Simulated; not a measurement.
# Pt3Zn, PBE: a self-consistent calculation at fixed positions

Program: an electronic-structure code (development build), plane waves with its own PAW datasets. The cell is strained, with displaced atoms. It was generated, and needn't be a real material.

## Input

Lengths are in Å, energies in eV and positions fractional. Keys for the starting density, mixing and convergence are left out.

```yaml
crystal:
  lattice:
    - [4.018551, 0.020789, 0.007946]
    - [0.020789, 4.035706, -0.031283]
    - [0.007946, -0.031283, 4.031573]
  atoms:
    - { symbol: Pt, position: [0.992752, 0.467279, 0.513888] }
    - { symbol: Pt, position: [0.521283, 0.997676, 0.505365] }
    - { symbol: Pt, position: [0.497661, 0.48867, 0.975921] }
    - { symbol: Zn, position: [0.015164, 0.014853, 0.019147] }
kpoints:
  mp_grid: { grid: [5, 5, 5], shift: [0.0, 0.5, 0.0] }
magnetization:
  spin_polarized: false
scf:
  occupations: { method: fermi_dirac, width: 0.0229 }
  lower_state_search: "off"
hamiltonian:
  pseudopotentials: { kind: paw }
  xc: pbe
basis:
  ecutwfc: 420
```

## Result

- Free energy: -40888.9380 eV per cell, -10222.2345 eV per atom (its zero depends on the PAW datasets)
- Energy extrapolated to zero smearing: -40888.9328 eV per cell
- Valence electrons: 66
- k-points at the start of the run: 63
- Spin: not polarised

Electrons near each atom are the smooth valence density's integral over a sphere (radii in Å: Pt 1.40, Zn 1.40). The spheres may overlap, only waves up to 11 Å⁻¹ are summed, and the values aren't ionic charges.

| Atom | Electrons |
|---|---|
| Pt 1 | 16.92 |
| Pt 2 | 16.86 |
| Pt 3 | 16.88 |
| Zn 4 | 11.22 |

Long-wave Fourier components of the smooth valence density, as its integral over the cell times exp(-iG·r), in electrons:

| h k l | d, Å | Re | Im |
|---|---|---|---|
| 0 1 0 | 4.035 | -3.52 | -4.42 |
| 0 0 1 | 4.031 | -3.95 | 2.49 |
| 1 0 0 | 4.018 | -3.71 | 1.28 |
| 0 1 -1 | 2.874 | -2.59 | 3.55 |
| 1 1 0 | 2.862 | -1.96 | -2.00 |
| 1 0 1 | 2.852 | -2.34 | -4.76 |
| 1 0 -1 | 2.840 | -1.99 | -0.78 |
| 1 -1 0 | 2.833 | -1.88 | 2.56 |
| 0 1 1 | 2.830 | -2.11 | -2.59 |
| 1 1 -1 | 2.343 | 31.1 | 0.98 |
| 1 -1 1 | 2.333 | 30.9 | -3.55 |
| 1 1 1 | 2.325 | 30.5 | -0.20 |
| 1 -1 -1 | 2.303 | 30.6 | -2.28 |
| 0 2 0 | 2.018 | 25.1 | 2.49 |

This state isn't known to be the ground state.
